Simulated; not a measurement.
# O8Ti2Ru2, PBE: a self-consistent calculation at fixed positions

Program: an electronic-structure code (development build), plane waves with its own PAW datasets. The cell is a known structure type with other elements put in, then strained and with its atoms displaced. It was generated, and needn't be a real material.

## Input

Lengths are in Å, energies in eV and positions fractional. Keys for the starting density, mixing and convergence are left out.

```yaml
crystal:
  lattice:
    - [4.643271, 0.002369, -0.00501]
    - [0.002885, 5.65201, -0.004363]
    - [-0.005312, -0.003798, 4.931066]
  atoms:
    - { symbol: O, position: [0.252516, 0.379175, 0.384628] }
    - { symbol: O, position: [0.74359, 0.393829, 0.116782] }
    - { symbol: O, position: [0.741157, 0.638168, 0.59211] }
    - { symbol: O, position: [0.261693, 0.627273, 0.877134] }
    - { symbol: Ti, position: [0.962684, 0.17387, 0.234057] }
    - { symbol: Ti, position: [0.00384, 0.831404, 0.772204] }
    - { symbol: O, position: [0.206393, 0.116774, 0.935396] }
    - { symbol: O, position: [0.786886, 0.132948, 0.57211] }
    - { symbol: O, position: [0.783062, 0.886948, 0.065197] }
    - { symbol: O, position: [0.223153, 0.8744, 0.416729] }
    - { symbol: Ru, position: [0.521094, 0.65883, 0.276141] }
    - { symbol: Ru, position: [0.483314, 0.326688, 0.766116] }
kpoints:
  mp_grid: { grid: [4, 3, 4], shift: [0.5, 0.0, 0.0] }
magnetization:
  spin_polarized: false
scf:
  occupations: { method: fermi_dirac }
  lower_state_search: "off"
hamiltonian:
  pseudopotentials: { kind: paw }
  xc: pbe
total_charge: 1
basis:
  ecutwfc: 420
```

## Result

- Free energy: -21307.6556 eV per cell, -1775.6380 eV per atom (its zero depends on the PAW datasets)
- Energy extrapolated to zero smearing: -21307.4798 eV per cell
- Valence electrons: 103
- k-points at the start of the run: 24
- Spin: not polarised

Electrons near each atom are the smooth valence density's integral over a sphere (radii in Å: O 0.95, Ti 1.40, Ru 1.40). The spheres may overlap, only waves up to 11 Å⁻¹ are summed, and the values aren't ionic charges.

| Atom | Electrons |
|---|---|
| O 1 | 5.58 |
| O 2 | 5.78 |
| O 3 | 5.69 |
| O 4 | 5.69 |
| Ti 5 | 12.50 |
| Ti 6 | 12.44 |
| O 7 | 5.71 |
| O 8 | 5.64 |
| O 9 | 5.73 |
| O 10 | 5.58 |
| Ru 11 | 15.37 |
| Ru 12 | 15.01 |

Long-wave Fourier components of the smooth valence density, as its integral over the cell times exp(-iG·r), in electrons:

| h k l | d, Å | Re | Im |
|---|---|---|---|
| 0 1 0 | 5.652 | -3.84 | -0.11 |
| 0 0 1 | 4.931 | 1.14 | -0.76 |
| 1 0 0 | 4.643 | -2.74 | 2.23 |
| 0 1 -1 | 3.719 | 0.73 | -3.88 |
| 0 1 1 | 3.713 | 3.76 | -0.85 |
| 1 1 0 | 3.590 | 21.7 | 0.30 |
| 1 -1 0 | 3.586 | 22.2 | 0.60 |
| 1 0 -1 | 3.384 | -1.67 | -0.50 |
| 1 0 1 | 3.377 | 7.26 | -0.44 |
| 1 1 -1 | 2.906 | 27.1 | 3.23 |
| 1 -1 -1 | 2.901 | -22.6 | -2.98 |
| 1 -1 1 | 2.899 | 26.7 | -1.80 |
| 1 1 1 | 2.898 | -27.5 | 1.49 |
| 0 2 0 | 2.826 | -15.3 | -0.57 |

This state isn't known to be the ground state.
